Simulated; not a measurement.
# F6AuO2, a composed functional: a self-consistent calculation at fixed positions

Program: an electronic-structure code (development build), plane waves with its own PAW datasets. The cell is disordered. It was generated, and needn't be a real material.

## Input

Lengths are in Å, energies in eV and positions fractional. Keys for the starting density, mixing and convergence are left out.

```yaml
crystal:
  lattice:
    - [5.576072, 0.071553, -1.595425]
    - [-0.441467, 4.609767, 1.080008]
    - [-0.372996, -0.511262, 4.992615]
  atoms:
    - { symbol: F, position: [0.893172, 0.054944, 0.60966] }
    - { symbol: F, position: [0.904381, 0.658431, 0.891308] }
    - { symbol: F, position: [0.579038, 0.853427, 0.851099] }
    - { symbol: F, position: [0.614625, 0.798054, 0.298284] }
    - { symbol: Au, position: [0.122581, 0.608395, 0.48438] }
    - { symbol: O, position: [0.332756, 0.443938, 0.088146] }
    - { symbol: O, position: [0.697129, 0.290148, 0.089321] }
    - { symbol: F, position: [0.503469, 0.14028, 0.465024] }
    - { symbol: F, position: [0.021844, 0.090684, 0.068716] }
kpoints:
  mp_grid: { grid: [4, 4, 4], shift: [0.5, 0.0, 0.0] }
magnetization:
  spin_polarized: false
scf:
  occupations: { method: fermi_dirac }
  lower_state_search: "off"
hamiltonian:
  pseudopotentials: { kind: paw }
  xc: { exchange: r2scan, correlation: pbe }
basis:
  ecutwfc: 500
```

## Result

- Free energy: -19122.4247 eV per cell, -2124.7139 eV per atom (its zero depends on the PAW datasets)
- Energy extrapolated to zero smearing: -19122.1995 eV per cell
- Valence electrons: 73
- k-points at the start of the run: 32
- Spin: not polarised

Electrons near each atom are the smooth valence density's integral over a sphere (radii in Å: F 0.96, Au 1.40, O 0.95). The spheres may overlap, only waves up to 11 Å⁻¹ are summed, and the values aren't ionic charges.

| Atom | Electrons |
|---|---|
| F 1 | 6.41 |
| F 2 | 6.41 |
| F 3 | 6.39 |
| F 4 | 6.38 |
| Au 5 | 17.14 |
| O 6 | 5.02 |
| O 7 | 4.97 |
| F 8 | 6.38 |
| F 9 | 6.41 |

Long-wave Fourier components of the smooth valence density, as its integral over the cell times exp(-iG·r), in electrons:

| h k l | d, Å | Re | Im |
|---|---|---|---|
| 1 0 0 | 5.416 | 6.82 | 3.63 |
| 0 0 1 | 4.703 | -4.90 | -3.85 |
| 0 1 0 | 4.689 | -0.38 | 8.65 |
| 1 0 -1 | 4.337 | 0.26 | 3.53 |
| 1 -1 0 | 3.736 | -7.58 | 9.90 |
| 0 1 1 | 3.484 | -3.54 | -1.75 |
| 1 -1 -1 | 3.484 | 16.2 | 0.07 |
| 1 1 0 | 3.380 | -5.33 | 16.8 |
| 0 1 -1 | 3.178 | 5.70 | -8.32 |
| 1 0 1 | 3.079 | -6.44 | 13.4 |
| 1 1 -1 | 2.950 | 3.39 | -12.1 |
| 2 0 -1 | 2.781 | 5.59 | 6.46 |
| 2 0 0 | 2.708 | 11.6 | -10.8 |
| 1 1 1 | 2.577 | 2.17 | -15.9 |

This state isn't known to be the ground state.
